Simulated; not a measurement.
# Mg4Ca4Au4, r2SCAN: a self-consistent calculation at fixed positions

Program: an electronic-structure code (development build), plane waves with its own PAW datasets. The cell is a known structure type with other elements put in, then strained and with its atoms displaced. It was generated, and needn't be a real material.

## Input

Lengths are in Å, energies in eV and positions fractional. Keys for the starting density, mixing and convergence are left out.

```yaml
crystal:
  lattice:
    - [7.764548, -0.016717, 0.008638]
    - [-0.009911, 4.607452, -0.04627]
    - [0.009606, -0.08678, 8.646735]
  atoms:
    - { symbol: Mg, position: [0.64497, 0.244038, 0.076825] }
    - { symbol: Mg, position: [0.84299, 0.744602, 0.569943] }
    - { symbol: Mg, position: [0.138431, 0.268276, 0.441962] }
    - { symbol: Mg, position: [0.357149, 0.773052, 0.930859] }
    - { symbol: Ca, position: [0.519954, 0.25601, 0.68208] }
    - { symbol: Ca, position: [0.978158, 0.786838, 0.167893] }
    - { symbol: Ca, position: [0.004999, 0.241616, 0.83102] }
    - { symbol: Ca, position: [0.484839, 0.734854, 0.307696] }
    - { symbol: Au, position: [0.270767, 0.231281, 0.098716] }
    - { symbol: Au, position: [0.228766, 0.740986, 0.616823] }
    - { symbol: Au, position: [0.75574, 0.233036, 0.393026] }
    - { symbol: Au, position: [0.739243, 0.737168, 0.882386] }
kpoints:
  mp_grid: { grid: [3, 4, 2], shift: [0.5, 0.5, 0.5] }
magnetization:
  spin_polarized: false
scf:
  occupations: { method: fermi_dirac, width: 0.0507 }
  lower_state_search: "off"
hamiltonian:
  pseudopotentials: { kind: paw }
  xc: r2scan
basis:
  ecutwfc: 500
```

## Result

- Free energy: -67653.7683 eV per cell, -5637.8140 eV per atom (its zero depends on the PAW datasets)
- Energy extrapolated to zero smearing: -67653.7294 eV per cell
- Valence electrons: 156
- k-points at the start of the run: 12
- Spin: not polarised

Electrons near each atom are the smooth valence density's integral over a sphere (radii in Å: Mg 1.40, Ca 1.40, Au 1.40). The spheres may overlap, only waves up to 11 Å⁻¹ are summed, and the values aren't ionic charges.

| Atom | Electrons |
|---|---|
| Mg 1 | 8.88 |
| Mg 2 | 8.88 |
| Mg 3 | 8.83 |
| Mg 4 | 8.92 |
| Ca 5 | 8.34 |
| Ca 6 | 8.34 |
| Ca 7 | 8.36 |
| Ca 8 | 8.34 |
| Au 9 | 17.86 |
| Au 10 | 17.83 |
| Au 11 | 17.85 |
| Au 12 | 17.87 |

Long-wave Fourier components of the smooth valence density, as its integral over the cell times exp(-iG·r), in electrons:

| h k l | d, Å | Re | Im |
|---|---|---|---|
| 0 0 1 | 8.645 | 2.00 | 2.56 |
| 1 0 0 | 7.764 | -0.86 | 2.20 |
| 1 0 1 | 5.783 | -9.27 | 0.08 |
| 1 0 -1 | 5.771 | -10.8 | -4.26 |
| 0 1 0 | 4.607 | 2.73 | -0.14 |
| 0 0 2 | 4.323 | 14.9 | -1.60 |
| 0 1 -1 | 4.100 | 29.5 | 3.61 |
| 0 1 1 | 4.032 | -22.0 | -3.29 |
| 1 -1 0 | 3.969 | 0.74 | -1.78 |
| 1 1 0 | 3.954 | 1.16 | 0.84 |
| 2 0 0 | 3.882 | -37.5 | -0.43 |
| 1 0 2 | 3.780 | -31.0 | -2.38 |
| 1 0 -2 | 3.773 | 36.2 | -2.91 |
| 1 -1 1 | 3.633 | 22.2 | -5.08 |

This state isn't known to be the ground state.
